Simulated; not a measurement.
# Ru2O6Sr2, r2SCAN +U: a self-consistent calculation at fixed positions

Program: an electronic-structure code (development build), plane waves with its own PAW datasets. The cell is a known structure type with other elements put in, at an estimated volume. It was generated, and needn't be a real material.

## Input

Lengths are in Å, energies in eV and positions fractional. Keys for the starting density, mixing and convergence are left out.

```yaml
crystal:
  lattice:
    - [0.0, 3.92002641, 3.92002641]
    - [3.92002641, 0.0, 3.92002641]
    - [3.92002641, 3.92002641, 0.0]
  symmetry: { detect: false, time_reversal: true }
  atoms:
    - { symbol: Ru, position: [0.0, 0.0, 0.0], spin: 4.0 }
    - { symbol: Ru, position: [0.5, 0.5, 0.5], spin: -4.0 }
    - { symbol: O, position: [0.75, 0.25, 0.25] }
    - { symbol: O, position: [0.25, 0.75, 0.75] }
    - { symbol: O, position: [0.25, 0.75, 0.25] }
    - { symbol: O, position: [0.75, 0.25, 0.75] }
    - { symbol: O, position: [0.25, 0.25, 0.75] }
    - { symbol: O, position: [0.75, 0.75, 0.25] }
    - { symbol: Sr, position: [0.25, 0.25, 0.25] }
    - { symbol: Sr, position: [0.75, 0.75, 0.75] }
kpoints:
  mp_grid: { grid: [4, 4, 4], shift: [0.0, 0.0, 0.0] }
magnetization:
  spin_polarized: true
scf:
  occupations: { method: gaussian, width: 0.0106 }
  lower_state_search: "off"
hamiltonian:
  pseudopotentials: { kind: paw }
  xc: r2scan
  hubbard:
    projectors: all-electron-ortho-atomic
    sites: [{ l: d, u_eff: 3.92, site: 0 }, { l: d, u_eff: 3.92, site: 1 }]
basis:
  ecutwfc: 500
```

## Result

- Free energy: -22301.3290 eV per cell, -2230.1329 eV per atom (its zero depends on the PAW datasets)
- Energy extrapolated to zero smearing: -22301.3290 eV per cell
- Valence electrons: 88
- k-points at the start of the run: 36
- Spin: collinear
- Total spin moment of the cell: about 0.0 μB

Electrons near each atom are the smooth valence density's integral over a sphere (radii in Å: Ru 1.40, O 0.95, Sr 1.40). The spheres may overlap, only waves up to 11 Å⁻¹ are summed, and the values aren't ionic charges. The spin moments are the program's own, from other spheres that don't overlap.

| Atom | Electrons | Spin moment, μB |
|---|---|---|
| Ru 1 | 15.82 | 1.09 |
| Ru 2 | 15.82 | -1.09 |
| O 3 | 5.79 | -0.05 |
| O 4 | 5.79 | -0.05 |
| O 5 | 5.79 | 0.05 |
| O 6 | 5.79 | 0.05 |
| O 7 | 5.80 | 0.00 |
| O 8 | 5.80 | 0.00 |
| Sr 9 | 8.03 | 0.00 |
| Sr 10 | 8.03 | 0.00 |

Long-wave Fourier components of the smooth valence density, as its integral over the cell times exp(-iG·r), in electrons:

| h k l | d, Å | Re | Im |
|---|---|---|---|
| 0 1 0 | 4.527 | -0.02 | 0.00 |
| 1 0 0 | 4.527 | 0.02 | 0.00 |
| 1 1 0 | 3.920 | 21.0 | 0.00 |
| 0 1 1 | 3.920 | 21.0 | 0.00 |
| 1 0 1 | 3.920 | 21.0 | 0.00 |
| 0 1 -1 | 2.772 | 17.2 | 0.00 |
| 1 0 -1 | 2.772 | 17.2 | 0.00 |
| 1 -1 0 | 2.772 | 17.2 | 0.00 |
| 1 2 1 | 2.772 | 17.3 | 0.00 |
| 2 1 1 | 2.772 | 17.3 | 0.00 |
| 1 1 2 | 2.772 | 17.3 | 0.00 |
| 0 2 1 | 2.364 | -0.12 | 0.00 |
| 2 0 1 | 2.364 | 0.12 | 0.00 |
| 0 1 2 | 2.364 | -0.03 | 0.00 |

This state isn't known to be the ground state.
